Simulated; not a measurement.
# NbH6Li2, a composed functional: a self-consistent calculation at fixed positions

Program: an electronic-structure code (development build), plane waves with its own PAW datasets. The cell is a known structure type with other elements put in, then strained and with its atoms displaced. It was generated, and needn't be a real material.

## Input

Lengths are in Å, energies in eV and positions fractional. Keys for the starting density, mixing and convergence are left out.

```yaml
crystal:
  lattice:
    - [2.261383, 3.899137, -0.028329]
    - [-2.276681, 3.907969, -0.018023]
    - [-0.009587, -0.024895, 4.197273]
  atoms:
    - { symbol: Nb, position: [0.015916, 0.997042, 0.993262] }
    - { symbol: H, position: [0.337072, 0.667934, 0.245757] }
    - { symbol: H, position: [0.002738, 0.327343, 0.234505] }
    - { symbol: H, position: [0.678684, 0.991294, 0.274632] }
    - { symbol: H, position: [0.994187, 0.660606, 0.742189] }
    - { symbol: H, position: [0.671856, 0.317352, 0.747108] }
    - { symbol: H, position: [0.358388, 0.995748, 0.770323] }
    - { symbol: Li, position: [0.326385, 0.31617, 0.50181] }
    - { symbol: Li, position: [0.651701, 0.682566, 0.519114] }
kpoints:
  mp_grid: { grid: [5, 5, 4], shift: [0.0, 0.0, 0.5] }
magnetization:
  spin_polarized: false
scf:
  occupations: { method: gaussian, width: 0.012 }
  lower_state_search: "off"
hamiltonian:
  pseudopotentials: { kind: paw }
  xc:
    exchange: { pbe: { weight: 1.0, kappa: 0.778, mu: 0.1262 } }
    correlation: { pbe: { weight: 1.0, beta: 0.0501 } }
basis:
  ecutwfc: 420
```

## Result

- Free energy: -4993.3816 eV per cell, -554.8202 eV per atom (its zero depends on the PAW datasets)
- Energy extrapolated to zero smearing: -4993.3813 eV per cell
- Valence electrons: 25
- k-points at the start of the run: 50
- Spin: not polarised

Electrons near each atom are the smooth valence density's integral over a sphere (radii in Å: Nb 1.40, H 0.66, Li 1.40). The spheres may overlap, only waves up to 11 Å⁻¹ are summed, and the values aren't ionic charges.

| Atom | Electrons |
|---|---|
| Nb 1 | 11.23 |
| H 2 | 0.69 |
| H 3 | 0.70 |
| H 4 | 0.66 |
| H 5 | 0.68 |
| H 6 | 0.69 |
| H 7 | 0.71 |
| Li 8 | 3.12 |
| Li 9 | 3.16 |

Long-wave Fourier components of the smooth valence density, as its integral over the cell times exp(-iG·r), in electrons:

| h k l | d, Å | Re | Im |
|---|---|---|---|
| 0 0 1 | 4.197 | 4.48 | 0.67 |
| 0 1 0 | 3.930 | 6.81 | 0.15 |
| 1 0 0 | 3.917 | 6.13 | -0.85 |
| 1 1 0 | 3.903 | 5.86 | -0.81 |
| 1 0 -1 | 2.878 | 8.40 | -0.70 |
| 1 1 -1 | 2.875 | 8.22 | -0.62 |
| 0 1 -1 | 2.872 | 7.82 | -0.12 |
| 0 1 1 | 2.866 | 7.55 | 0.24 |
| 1 0 1 | 2.849 | 7.83 | -0.67 |
| 1 1 1 | 2.841 | 8.28 | -0.66 |
| 1 -1 0 | 2.269 | 6.06 | -0.22 |
| 1 2 0 | 2.261 | 6.15 | -0.14 |
| 2 1 0 | 2.254 | 6.02 | -0.29 |
| 0 0 2 | 2.099 | 4.08 | 0.04 |

This state isn't known to be the ground state.
